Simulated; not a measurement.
# InDy, PBEsol: a self-consistent calculation at fixed positions

Program: an electronic-structure code (development build), plane waves with its own PAW datasets. The cell is a known structure type with other elements put in, at an estimated volume. It was generated, and needn't be a real material.

## Input

Lengths are in Å, energies in eV and positions fractional. Keys for the starting density, mixing and convergence are left out.

```yaml
crystal:
  lattice:
    - [0.0, 3.047521, 3.047521]
    - [3.047521, 0.0, 3.047521]
    - [3.047521, 3.047521, 0.0]
  atoms:
    - { symbol: In, position: [0.0, 0.0, 0.0] }
    - { symbol: Dy, position: [0.5, 0.5, 0.5] }
kpoints:
  mp_grid: { grid: [5, 5, 5], shift: [0.0, 0.0, 0.0] }
magnetization:
  spin_polarized: false
scf:
  occupations: { method: fermi_dirac }
  lower_state_search: "off"
hamiltonian:
  pseudopotentials: { kind: paw }
  xc: pbesol
basis:
  ecutwfc: 420
```

## Result

- Free energy: -16018.6269 eV per cell, -8009.3135 eV per atom (its zero depends on the PAW datasets)
- Energy extrapolated to zero smearing: -16018.2312 eV per cell
- Valence electrons: 33
- k-points at the start of the run: 10
- Spin: not polarised

Electrons near each atom are the smooth valence density's integral over a sphere (radii in Å: In 1.40, Dy 1.40). The spheres may overlap, only waves up to 11 Å⁻¹ are summed, and the values aren't ionic charges.

| Atom | Electrons |
|---|---|
| In 1 | 11.60 |
| Dy 2 | 17.89 |

Long-wave Fourier components of the smooth valence density, as its integral over the cell times exp(-iG·r), in electrons:

| h k l | d, Å | Re | Im |
|---|---|---|---|
| 0 1 0 | 3.519 | -5.42 | 0.00 |
| 1 0 0 | 3.519 | -5.42 | 0.00 |
| 0 0 1 | 3.519 | -5.42 | 0.00 |
| 1 1 1 | 3.519 | -5.42 | 0.00 |
| 0 1 1 | 3.047 | 20.4 | 0.00 |
| 1 0 1 | 3.047 | 20.4 | 0.00 |
| 1 1 0 | 3.047 | 20.4 | 0.00 |
| 0 1 -1 | 2.155 | 14.8 | 0.00 |
| 1 0 -1 | 2.155 | 14.8 | 0.00 |
| 1 1 2 | 2.155 | 14.8 | 0.00 |
| 1 2 1 | 2.155 | 14.8 | 0.00 |
| 1 -1 0 | 2.155 | 14.8 | 0.00 |
| 2 1 1 | 2.155 | 14.8 | 0.00 |
| 0 1 2 | 1.838 | -3.69 | 0.00 |

This state isn't known to be the ground state.
